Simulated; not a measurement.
# Bi2O9SrTa2, a composed functional: a self-consistent calculation at fixed positions

Program: an electronic-structure code (development build), plane waves with its own PAW datasets. The cell matches entry 1531920 of the Crystallography Open Database, at 1.000 times its volume per atom.

## Input

Lengths are in Å, energies in eV and positions fractional. Keys for the starting density, mixing and convergence are left out.

```yaml
crystal:
  lattice:
    - [-1.9635, 1.9635, 12.571]
    - [1.9635, -1.9635, 12.571]
    - [1.9635, 1.9635, -12.571]
  atoms:
    - { symbol: Bi, position: [0.2007, 0.2007, 0.0] }
    - { symbol: Bi, position: [0.7993, 0.7993, 0.0] }
    - { symbol: O, position: [0.5, 0.5, 0.0] }
    - { symbol: O, position: [0.3479, 0.3479, 0.0] }
    - { symbol: O, position: [0.6521, 0.6521, 0.0] }
    - { symbol: Sr, position: [0.0, 0.0, 0.0] }
    - { symbol: O, position: [0.75, 0.25, 0.5] }
    - { symbol: O, position: [0.25, 0.75, 0.5] }
    - { symbol: O, position: [0.5756, 0.0756, 0.5] }
    - { symbol: O, position: [0.0756, 0.5756, 0.5] }
    - { symbol: O, position: [0.4244, 0.9244, 0.5] }
    - { symbol: O, position: [0.9244, 0.4244, 0.5] }
    - { symbol: Ta, position: [0.414, 0.414, 0.0] }
    - { symbol: Ta, position: [0.586, 0.586, 0.0] }
kpoints:
  mp_grid: { grid: [5, 5, 6], shift: [0.5, 0.5, 0.0] }
magnetization:
  spin_polarized: false
scf:
  occupations: { method: fermi_dirac, width: 0.0877 }
  lower_state_search: "off"
hamiltonian:
  pseudopotentials: { kind: paw }
  xc: { exchange: r2scan, correlation: pbe }
basis:
  ecutwfc: 500
```

## Result

- Free energy: -53386.0938 eV per cell, -3813.2924 eV per atom (its zero depends on the PAW datasets)
- Energy extrapolated to zero smearing: -53386.0915 eV per cell
- Valence electrons: 120
- k-points at the start of the run: 48
- Spin: not polarised

Electrons near each atom are the smooth valence density's integral over a sphere (radii in Å: Bi 1.40, O 0.95, Sr 1.40, Ta 1.40). The spheres may overlap, only waves up to 11 Å⁻¹ are summed, and the values aren't ionic charges.

| Atom | Electrons |
|---|---|
| Bi 1 | 12.47 |
| Bi 2 | 12.47 |
| O 3 | 5.78 |
| O 4 | 5.96 |
| O 5 | 5.96 |
| Sr 6 | 8.03 |
| O 7 | 5.70 |
| O 8 | 5.70 |
| O 9 | 5.86 |
| O 10 | 5.86 |
| O 11 | 5.86 |
| O 12 | 5.86 |
| Ta 13 | 12.58 |
| Ta 14 | 12.58 |

Long-wave Fourier components of the smooth valence density, as its integral over the cell times exp(-iG·r), in electrons:

| h k l | d, Å | Re | Im |
|---|---|---|---|
| 1 1 -1 | 12.571 | 1.95 | 0.00 |
| 2 2 -2 | 6.285 | 5.04 | 0.00 |
| 3 3 -3 | 4.190 | -21.4 | 0.00 |
| 1 0 -1 | 3.880 | -13.3 | 0.00 |
| 0 1 0 | 3.880 | -13.3 | 0.00 |
| 0 1 -1 | 3.880 | -13.3 | 0.00 |
| 1 0 0 | 3.880 | -13.3 | 0.00 |
| 2 1 -2 | 3.556 | -3.64 | 0.00 |
| 1 2 -2 | 3.556 | -3.64 | 0.00 |
| 1 2 -1 | 3.556 | -3.64 | 0.00 |
| 2 1 -1 | 3.556 | -3.64 | 0.00 |
| 4 4 -4 | 3.143 | -11.9 | 0.00 |
| 2 3 -3 | 3.095 | 27.5 | 0.00 |
| 3 2 -3 | 3.095 | 27.5 | 0.00 |

This state isn't known to be the ground state.
